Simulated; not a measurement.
# SnBe3N, PBE0 with spin-orbit coupling: a self-consistent calculation at fixed positions

Program: an electronic-structure code (development build), plane waves with its own PAW datasets. The cell is a known structure type with other elements put in, then strained and with its atoms displaced. It was generated, and needn't be a real material.

## Input

Lengths are in Å, energies in eV and positions fractional. Keys for the starting density, mixing and convergence are left out.

```yaml
crystal:
  lattice:
    - [3.741281, 0.013539, -0.000609]
    - [0.013539, 3.750071, -0.004695]
    - [-0.000609, -0.004695, 3.734045]
  atoms:
    - { symbol: Sn, position: [0.036661, 0.95505, 0.967982] }
    - { symbol: Be, position: [0.021644, 0.464236, 0.529979] }
    - { symbol: Be, position: [0.424458, 0.025914, 0.564218] }
    - { symbol: Be, position: [0.530234, 0.447901, 0.920571] }
    - { symbol: "N", position: [0.580525, 0.525096, 0.554982] }
kpoints:
  mp_grid: { grid: [3, 3, 3], shift: [0, 0, 0] }
magnetization:
  noncollinear: true
  spin_orbit: true
scf:
  occupations: { method: fermi_dirac }
hamiltonian:
  pseudopotentials: { kind: paw_fr }
  xc: pbe0
basis:
  ecutwfc: 420
```

## Result

The hybrid ran on the mesh above. Its free energy and density were then corrected to a 5×5×5 mesh, by adding the change that a PBE run showed between the two meshes.

- Free energy: -6685.1388 eV per cell, -1337.0278 eV per atom (its zero depends on the PAW datasets)
- Valence electrons: 25
- k-points at the start of the run: 14
- Spin: spinor wavefunctions, with every site's spin moment under 0.01 μB

Electrons near each atom are the smooth valence density's integral over a sphere (radii in Å: Sn 1.40, Be 1.31, N 1.02). The spheres may overlap, only waves up to 11 Å⁻¹ are summed, and the values aren't ionic charges.

| Atom | Electrons |
|---|---|
| Sn 1 | 12.69 |
| Be 2 | 2.55 |
| Be 3 | 2.46 |
| Be 4 | 3.35 |
| N 5 | 5.15 |

Long-wave Fourier components of the smooth valence density, as its integral over the cell times exp(-iG·r), in electrons:

| h k l | d, Å | Re | Im |
|---|---|---|---|
| 0 1 0 | 3.750 | 4.61 | 2.64 |
| 1 0 0 | 3.741 | 5.17 | -0.69 |
| 0 0 1 | 3.734 | 4.83 | 4.29 |
| 1 1 0 | 2.658 | 9.44 | -1.74 |
| 0 1 -1 | 2.649 | 9.90 | 1.33 |
| 1 0 -1 | 2.643 | 9.18 | -2.93 |
| 0 1 1 | 2.643 | 9.05 | 1.75 |
| 1 0 1 | 2.643 | 8.99 | -2.60 |
| 1 -1 0 | 2.639 | 8.95 | -5.01 |
| 1 1 -1 | 2.167 | 3.55 | 0.12 |
| 1 1 1 | 2.163 | 4.60 | 3.79 |
| 1 -1 1 | 2.157 | 3.87 | -0.10 |
| 1 -1 -1 | 2.154 | 1.86 | -3.73 |
| 0 2 0 | 1.875 | 5.84 | 1.93 |

This state isn't known to be the ground state.
